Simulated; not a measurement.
# Na2TeC2, PBE: a self-consistent calculation at fixed positions

Program: an electronic-structure code (development build), plane waves with its own PAW datasets. The cell is disordered. It was generated, and needn't be a real material.

## Input

Lengths are in Å, energies in eV and positions fractional. Keys for the starting density, mixing and convergence are left out.

```yaml
crystal:
  lattice:
    - [5.227175, -0.228024, 0.266147]
    - [0.351378, 4.016004, -0.735204]
    - [-0.058099, 0.62164, 4.695473]
  atoms:
    - { symbol: Na, position: [0.423397, 0.872848, 0.647791] }
    - { symbol: Na, position: [0.566607, 0.349722, 0.167038] }
    - { symbol: Te, position: [0.918034, 0.826456, 0.932153] }
    - { symbol: C, position: [0.992837, 0.295972, 0.522382] }
    - { symbol: C, position: [0.141852, 0.321545, 0.915262] }
kpoints:
  mp_grid: { grid: [4, 5, 4], shift: [0.5, 0.5, 0.5] }
magnetization:
  spin_polarized: false
scf:
  occupations: { method: fermi_dirac }
  lower_state_search: "off"
hamiltonian:
  pseudopotentials: { kind: paw }
  xc: pbe
basis:
  ecutwfc: 420
```

## Result

- Free energy: -10447.1471 eV per cell, -2089.4294 eV per atom (its zero depends on the PAW datasets)
- Energy extrapolated to zero smearing: -10447.0976 eV per cell
- Valence electrons: 42
- k-points at the start of the run: 40
- Spin: not polarised

Electrons near each atom are the smooth valence density's integral over a sphere (radii in Å: Na 1.40, Te 1.40, C 1.06). The spheres may overlap, only waves up to 11 Å⁻¹ are summed, and the values aren't ionic charges.

| Atom | Electrons |
|---|---|
| Na 1 | 8.30 |
| Na 2 | 8.32 |
| Te 3 | 14.08 |
| C 4 | 3.13 |
| C 5 | 3.36 |

Long-wave Fourier components of the smooth valence density, as its integral over the cell times exp(-iG·r), in electrons:

| h k l | d, Å | Re | Im |
|---|---|---|---|
| 1 0 0 | 5.233 | 2.79 | 3.53 |
| 0 0 1 | 4.728 | 10.2 | 6.76 |
| 0 1 0 | 4.090 | 4.05 | 3.99 |
| 1 0 1 | 3.569 | 11.7 | 11.6 |
| 1 0 -1 | 3.450 | 3.55 | 0.68 |
| 1 1 0 | 3.280 | 0.48 | 4.05 |
| 0 1 -1 | 3.175 | 9.98 | -5.86 |
| 1 -1 0 | 3.168 | 3.58 | -5.45 |
| 0 1 1 | 3.017 | -11.7 | 10.8 |
| 1 1 -1 | 2.720 | -2.33 | 22.0 |
| 1 -1 1 | 2.709 | 6.03 | -11.4 |
| 1 1 1 | 2.670 | 6.84 | 7.00 |
| 2 0 0 | 2.616 | 13.0 | 5.87 |
| 1 -1 -1 | 2.561 | 17.7 | -5.65 |

This state isn't known to be the ground state.
